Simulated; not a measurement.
# SnHfPd, a composed functional: a self-consistent calculation at fixed positions

Program: an electronic-structure code (development build), plane waves with its own PAW datasets. The cell matches entry 1527754 of the Crystallography Open Database, at 0.982 times its volume per atom.

## Input

Lengths are in Å, energies in eV and positions fractional. Keys for the starting density, mixing and convergence are left out.

```yaml
crystal:
  lattice:
    - [0.0, 3.130865, 3.130865]
    - [3.130865, 0.0, 3.130865]
    - [3.130865, 3.130865, 0.0]
  atoms:
    - { symbol: Sn, position: [0.5, 0.5, 0.5] }
    - { symbol: Hf, position: [0.0, 0.0, 0.0] }
    - { symbol: Pd, position: [0.25, 0.25, 0.25] }
kpoints:
  mp_grid: { grid: [3, 3, 3], shift: [0, 0, 0] }
magnetization:
  spin_polarized: false
scf:
  occupations: { method: fermi_dirac }
hamiltonian:
  pseudopotentials: { kind: paw }
  xc:
    exchange: pbe
    correlation: pbe
    exx: { coeff: 0.417, omega: 0.331 }
basis:
  ecutwfc: 420
```

## Result

The hybrid ran on the mesh above. Its free energy and density were then corrected to a 5×5×5 mesh, by adding the change that a PBE run showed between the two meshes.

- Free energy: -28732.7241 eV per cell, -9577.5747 eV per atom (its zero depends on the PAW datasets)
- Valence electrons: 58
- k-points at the start of the run: 4
- Spin: not polarised

Electrons near each atom are the smooth valence density's integral over a sphere (radii in Å: Sn 1.40, Hf 1.40, Pd 1.40). The spheres may overlap, only waves up to 11 Å⁻¹ are summed, and the values aren't ionic charges.

| Atom | Electrons |
|---|---|
| Sn 1 | 12.50 |
| Hf 2 | 23.85 |
| Pd 3 | 17.79 |

Long-wave Fourier components of the smooth valence density, as its integral over the cell times exp(-iG·r), in electrons:

| h k l | d, Å | Re | Im |
|---|---|---|---|
| 1 1 1 | 3.615 | 9.80 | 13.3 |
| 0 1 0 | 3.615 | 9.80 | -13.3 |
| 1 0 0 | 3.615 | 9.80 | -13.3 |
| 0 0 1 | 3.615 | 9.80 | -13.3 |
| 0 1 1 | 3.131 | 14.1 | 0.00 |
| 1 0 1 | 3.131 | 14.1 | 0.00 |
| 1 1 0 | 3.131 | 14.1 | 0.00 |
| 0 1 -1 | 2.214 | 27.9 | 0.00 |
| 1 0 -1 | 2.214 | 27.9 | 0.00 |
| 1 1 2 | 2.214 | 27.9 | 0.00 |
| 1 2 1 | 2.214 | 27.9 | 0.00 |
| 1 -1 0 | 2.214 | 27.9 | 0.00 |
| 2 1 1 | 2.214 | 27.9 | 0.00 |
| 0 1 2 | 1.888 | 6.52 | 6.59 |

This state isn't known to be the ground state.
